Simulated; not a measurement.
# BaSm2CoSn5, PBE: a self-consistent calculation at fixed positions

Program: an electronic-structure code (development build), plane waves with its own PAW datasets. The cell is a known structure type with other elements put in, then strained and with its atoms displaced. It was generated, and needn't be a real material.

## Input

Lengths are in Å, energies in eV and positions fractional. Keys for the starting density, mixing and convergence are left out.

```yaml
crystal:
  lattice:
    - [-0.049576, 7.219477, 0.208798]
    - [4.441416, -0.031814, -0.110702]
    - [2.366926, 3.386855, -7.137791]
  atoms:
    - { symbol: Ba, position: [0.00775, 0.024273, 0.988837] }
    - { symbol: Sm, position: [0.699433, 0.197965, 0.60218] }
    - { symbol: Sm, position: [0.296468, 0.786856, 0.411872] }
    - { symbol: Co, position: [0.494567, 0.497454, 0.000995] }
    - { symbol: Sn, position: [0.493762, 0.994152, 0.005932] }
    - { symbol: Sn, position: [0.114228, 0.333069, 0.293908] }
    - { symbol: Sn, position: [0.604202, 0.363742, 0.291008] }
    - { symbol: Sn, position: [0.88908, 0.632927, 0.723587] }
    - { symbol: Sn, position: [0.405873, 0.661501, 0.704539] }
kpoints:
  mp_grid: { grid: [3, 4, 3], shift: [0.5, 0.5, 0.5] }
magnetization:
  spin_polarized: false
scf:
  occupations: { method: fermi_dirac }
  lower_state_search: "off"
hamiltonian:
  pseudopotentials: { kind: paw }
  xc: pbe
basis:
  ecutwfc: 420
```

## Result

- Free energy: -57678.1926 eV per cell, -6408.6881 eV per atom (its zero depends on the PAW datasets)
- Energy extrapolated to zero smearing: -57677.4525 eV per cell
- Valence electrons: 129
- k-points at the start of the run: 18
- Spin: not polarised

Electrons near each atom are the smooth valence density's integral over a sphere (radii in Å: Ba 1.40, Sm 1.40, Co 1.39, Sn 1.40). The spheres may overlap, only waves up to 11 Å⁻¹ are summed, and the values aren't ionic charges.

| Atom | Electrons |
|---|---|
| Ba 1 | 7.42 |
| Sm 2 | 13.98 |
| Sm 3 | 14.00 |
| Co 4 | 17.15 |
| Sn 5 | 12.71 |
| Sn 6 | 12.35 |
| Sn 7 | 12.36 |
| Sn 8 | 12.37 |
| Sn 9 | 12.44 |

Long-wave Fourier components of the smooth valence density, as its integral over the cell times exp(-iG·r), in electrons:

| h k l | d, Å | Re | Im |
|---|---|---|---|
| 0 0 1 | 7.171 | 1.02 | 1.24 |
| 1 0 0 | 6.595 | -30.0 | -1.07 |
| 1 0 1 | 6.299 | -28.7 | 0.88 |
| 0 1 1 | 4.298 | -18.0 | -0.49 |
| 0 1 0 | 4.183 | -16.8 | -0.70 |
| 1 0 -1 | 4.094 | 0.71 | -0.24 |
| 1 0 2 | 3.884 | -2.74 | 0.19 |
| 1 -1 0 | 3.799 | -10.2 | 1.31 |
| 1 1 1 | 3.759 | -11.3 | -0.83 |
| 2 0 1 | 3.605 | 10.4 | 3.10 |
| 0 0 2 | 3.586 | 1.94 | 0.53 |
| 1 -1 -1 | 3.461 | 24.2 | 2.00 |
| 1 1 2 | 3.344 | 24.3 | 1.01 |
| 0 1 2 | 3.333 | 16.4 | -0.71 |

This state isn't known to be the ground state.
